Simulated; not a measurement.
# SBr2, PBE: a self-consistent calculation at fixed positions

Program: an electronic-structure code (development build), plane waves with its own PAW datasets. The cell is a known structure type with other elements put in, at an estimated volume. It was generated, and needn't be a real material.

## Input

Lengths are in Å, energies in eV and positions fractional. Keys for the starting density, mixing and convergence are left out.

```yaml
crystal:
  lattice:
    - [1.941202, 3.362259, 0.0]
    - [-1.941202, 3.362259, 0.0]
    - [0.0, -2.241503, 6.386912]
  atoms:
    - { symbol: S, position: [0.0, 0.0, 0.0] }
    - { symbol: Br, position: [0.255, 0.255, 0.765] }
    - { symbol: Br, position: [0.745, 0.745, 0.235] }
kpoints:
  mp_grid: { grid: [5, 5, 3], shift: [0.0, 0.0, 0.5] }
magnetization:
  spin_polarized: false
scf:
  occupations: { method: fermi_dirac }
  lower_state_search: "off"
hamiltonian:
  pseudopotentials: { kind: paw }
  xc: pbe
basis:
  ecutwfc: 420
```

## Result

- Free energy: -6466.5466 eV per cell, -2155.5155 eV per atom (its zero depends on the PAW datasets)
- Energy extrapolated to zero smearing: -6466.4841 eV per cell
- Valence electrons: 20
- k-points at the start of the run: 24
- Spin: not polarised

Electrons near each atom are the smooth valence density's integral over a sphere (radii in Å: S 1.32, Br 1.40). The spheres may overlap, only waves up to 11 Å⁻¹ are summed, and the values aren't ionic charges.

| Atom | Electrons |
|---|---|
| S 1 | 4.93 |
| Br 2 | 5.92 |
| Br 3 | 5.92 |

Long-wave Fourier components of the smooth valence density, as its integral over the cell times exp(-iG·r), in electrons:

| h k l | d, Å | Re | Im |
|---|---|---|---|
| 0 0 1 | 6.387 | 5.95 | 0.00 |
| 0 1 0 | 3.312 | 2.67 | 0.00 |
| 1 0 0 | 3.312 | 2.67 | 0.00 |
| 1 1 -1 | 3.312 | 2.67 | 0.00 |
| 0 0 2 | 3.193 | -3.36 | 0.00 |
| 0 1 -1 | 3.173 | -3.43 | 0.00 |
| 1 1 0 | 3.173 | -3.43 | 0.00 |
| 1 0 -1 | 3.173 | -3.43 | 0.00 |
| 0 1 1 | 2.752 | 6.75 | 0.00 |
| 1 1 -2 | 2.752 | 6.75 | 0.00 |
| 1 0 1 | 2.752 | 6.75 | 0.00 |
| 0 1 -2 | 2.527 | 1.10 | 0.00 |
| 1 0 -2 | 2.527 | 1.10 | 0.00 |
| 1 1 1 | 2.527 | 1.10 | 0.00 |

This state isn't known to be the ground state.
